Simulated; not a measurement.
# Fe4, a composed functional: a self-consistent calculation at fixed positions

Program: an electronic-structure code (development build), plane waves with its own PAW datasets. The cell is strained, with displaced atoms. It was generated, and needn't be a real material.

## Input

Lengths are in Å, energies in eV and positions fractional. Keys for the starting density, mixing and convergence are left out.

```yaml
crystal:
  lattice:
    - [-1.770884, 1.82701, 3.629252]
    - [1.961845, -1.765353, 3.693904]
    - [1.893963, 1.823781, 0.063154]
  atoms:
    - { symbol: Fe, position: [0.040559, 0.004918, 0.966555] }
    - { symbol: Fe, position: [0.99728, 0.409411, 0.510647] }
    - { symbol: Fe, position: [0.533992, 0.96226, 0.496222] }
    - { symbol: Fe, position: [0.463347, 0.564938, 0.990864] }
kpoints:
  mp_grid: { grid: [4, 4, 7], shift: [0.0, 0.0, 0.5] }
magnetization:
  spin_polarized: false
scf:
  occupations: { method: fermi_dirac, width: 0.0169 }
  lower_state_search: "off"
hamiltonian:
  pseudopotentials: { kind: paw }
  xc:
    exchange: { pbe: { weight: 1.0, kappa: 1.038, mu: 0.2225 } }
    correlation: { pbe: { weight: 1.0, beta: 0.0433 } }
basis:
  ecutwfc: 420
```

## Result

- Free energy: -17953.7463 eV per cell, -4488.4366 eV per atom (its zero depends on the PAW datasets)
- Energy extrapolated to zero smearing: -17953.7432 eV per cell
- Valence electrons: 64
- k-points at the start of the run: 58
- Spin: not polarised

Electrons near each atom are the smooth valence density's integral over a sphere (radii in Å: Fe 1.40). The spheres may overlap, only waves up to 11 Å⁻¹ are summed, and the values aren't ionic charges.

| Atom | Electrons |
|---|---|
| Fe 1 | 16.21 |
| Fe 2 | 16.01 |
| Fe 3 | 15.89 |
| Fe 4 | 15.92 |

Long-wave Fourier components of the smooth valence density, as its integral over the cell times exp(-iG·r), in electrons:

| h k l | d, Å | Re | Im |
|---|---|---|---|
| 0 1 0 | 4.273 | 2.84 | 0.84 |
| 1 0 0 | 4.179 | 0.21 | -3.35 |
| 1 1 0 | 3.658 | 1.39 | -13.2 |
| 0 0 1 | 2.625 | -0.23 | 3.28 |
| 1 -1 0 | 2.588 | 0.29 | 13.9 |
| 0 1 1 | 2.297 | -0.43 | 7.10 |
| 1 2 0 | 2.226 | -4.13 | 8.29 |
| 1 0 -1 | 2.226 | -1.06 | -8.68 |
| 1 0 1 | 2.220 | 0.23 | -4.30 |
| 2 1 0 | 2.186 | 0.18 | -12.0 |
| 1 1 1 | 2.183 | 34.9 | 3.15 |
| 0 1 -1 | 2.181 | -0.86 | 5.39 |
| 0 2 0 | 2.136 | 26.5 | 5.09 |
| 2 0 0 | 2.089 | 32.0 | -3.69 |

This state isn't known to be the ground state.
